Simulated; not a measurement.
# V4O6, PBE: a self-consistent calculation at fixed positions

Program: an electronic-structure code (development build), plane waves with its own PAW datasets. The cell is a known structure type with other elements put in, then strained and with its atoms displaced. It was generated, and needn't be a real material.

## Input

Lengths are in Å, energies in eV and positions fractional. Keys for the starting density, mixing and convergence are left out.

```yaml
crystal:
  lattice:
    - [2.493664, 4.411705, -0.100734]
    - [-2.472861, 4.399695, 0.114605]
    - [-0.203684, -2.929816, 4.663823]
  atoms:
    - { symbol: V, position: [0.351814, 0.358981, 0.025429] }
    - { symbol: V, position: [0.152062, 0.146754, 0.443546] }
    - { symbol: V, position: [0.654876, 0.655488, 0.972992] }
    - { symbol: V, position: [0.838214, 0.885856, 0.584602] }
    - { symbol: O, position: [0.577289, 0.921081, 0.74227] }
    - { symbol: O, position: [0.238148, 0.596619, 0.77812] }
    - { symbol: O, position: [0.90296, 0.278751, 0.755719] }
    - { symbol: O, position: [0.430201, 0.069328, 0.246515] }
    - { symbol: O, position: [0.716464, 0.452563, 0.259345] }
    - { symbol: O, position: [0.078133, 0.740634, 0.263265] }
kpoints:
  mp_grid: { grid: [5, 4, 4], shift: [0.5, 0.0, 0.5] }
magnetization:
  spin_polarized: false
scf:
  occupations: { method: fermi_dirac }
  lower_state_search: "off"
hamiltonian:
  pseudopotentials: { kind: paw }
  xc: pbe
basis:
  ecutwfc: 420
```

## Result

- Free energy: -15060.3024 eV per cell, -1506.0302 eV per atom (its zero depends on the PAW datasets)
- Energy extrapolated to zero smearing: -15060.1255 eV per cell
- Valence electrons: 88
- k-points at the start of the run: 40
- Spin: not polarised

Electrons near each atom are the smooth valence density's integral over a sphere (radii in Å: V 1.40, O 0.95). The spheres may overlap, only waves up to 11 Å⁻¹ are summed, and the values aren't ionic charges.

| Atom | Electrons |
|---|---|
| V 1 | 13.09 |
| V 2 | 12.61 |
| V 3 | 12.90 |
| V 4 | 13.13 |
| O 5 | 5.78 |
| O 6 | 5.81 |
| O 7 | 5.72 |
| O 8 | 5.72 |
| O 9 | 5.78 |
| O 10 | 5.67 |

Long-wave Fourier components of the smooth valence density, as its integral over the cell times exp(-iG·r), in electrons:

| h k l | d, Å | Re | Im |
|---|---|---|---|
| 0 0 1 | 4.655 | 2.03 | 1.66 |
| 0 1 0 | 4.208 | 0.47 | 0.93 |
| 1 1 -1 | 4.197 | 3.14 | 1.29 |
| 1 0 0 | 4.051 | -1.72 | 1.18 |
| 1 0 -1 | 3.804 | -11.1 | -2.36 |
| 1 1 0 | 3.732 | -11.0 | 0.57 |
| 0 1 -1 | 3.548 | -15.6 | 0.39 |
| 0 1 1 | 2.819 | -25.3 | 3.11 |
| 1 1 -2 | 2.732 | -20.9 | -2.41 |
| 1 0 1 | 2.625 | -23.1 | 1.09 |
| 2 1 -1 | 2.532 | 16.9 | -1.99 |
| 1 2 -1 | 2.521 | 18.1 | -2.67 |
| 1 -1 0 | 2.477 | 16.1 | 1.03 |
| 1 0 -2 | 2.429 | -8.36 | -2.69 |

This state isn't known to be the ground state.
